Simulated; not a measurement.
# SrSc, a composed functional: a self-consistent calculation at fixed positions

Program: an electronic-structure code (development build), plane waves with its own PAW datasets. The cell is a known structure type with other elements put in, at an estimated volume. It was generated, and needn't be a real material.

## Input

Lengths are in Å, energies in eV and positions fractional. Keys for the starting density, mixing and convergence are left out.

```yaml
crystal:
  lattice:
    - [0.0, 2.951953, 2.951953]
    - [2.951953, 0.0, 2.951953]
    - [2.951953, 2.951953, 0.0]
  atoms:
    - { symbol: Sr, position: [0.5, 0.5, 0.5] }
    - { symbol: Sc, position: [0.0, 0.0, 0.0] }
kpoints:
  mp_grid: { grid: [3, 3, 3], shift: [0, 0, 0] }
magnetization:
  spin_polarized: false
scf:
  occupations: { method: methfessel_paxton, width: 0.0103 }
hamiltonian:
  pseudopotentials: { kind: paw }
  xc: { exchange: pbe, correlation: pbe, exx: { coeff: 0.051 } }
basis:
  ecutwfc: 420
```

## Result

The hybrid ran on the mesh above. Its free energy and density were then corrected to a 5×5×5 mesh, by adding the change that a PBE run showed between the two meshes.

- Free energy: -5677.7446 eV per cell, -2838.8723 eV per atom (its zero depends on the PAW datasets)
- Valence electrons: 21
- k-points at the start of the run: 4
- Spin: not polarised

Electrons near each atom are the smooth valence density's integral over a sphere (radii in Å: Sr 1.40, Sc 1.40). The spheres may overlap, only waves up to 11 Å⁻¹ are summed, and the values aren't ionic charges.

| Atom | Electrons |
|---|---|
| Sr 1 | 8.33 |
| Sc 2 | 9.61 |

Long-wave Fourier components of the smooth valence density, as its integral over the cell times exp(-iG·r), in electrons:

| h k l | d, Å | Re | Im |
|---|---|---|---|
| 1 1 1 | 3.409 | 1.63 | 0.00 |
| 0 0 1 | 3.409 | 1.63 | 0.00 |
| 0 1 0 | 3.409 | 1.63 | 0.00 |
| 1 0 0 | 3.409 | 1.63 | 0.00 |
| 0 1 1 | 2.952 | 10.6 | 0.00 |
| 1 0 1 | 2.952 | 10.6 | 0.00 |
| 1 1 0 | 2.952 | 10.6 | 0.00 |
| 1 2 1 | 2.087 | 7.01 | 0.00 |
| 2 1 1 | 2.087 | 7.01 | 0.00 |
| 0 1 -1 | 2.087 | 7.01 | 0.00 |
| 1 0 -1 | 2.087 | 7.01 | 0.00 |
| 1 1 2 | 2.087 | 7.01 | 0.00 |
| 1 -1 0 | 2.087 | 7.01 | 0.00 |
| 0 1 2 | 1.780 | 1.81 | 0.00 |

This state isn't known to be the ground state.
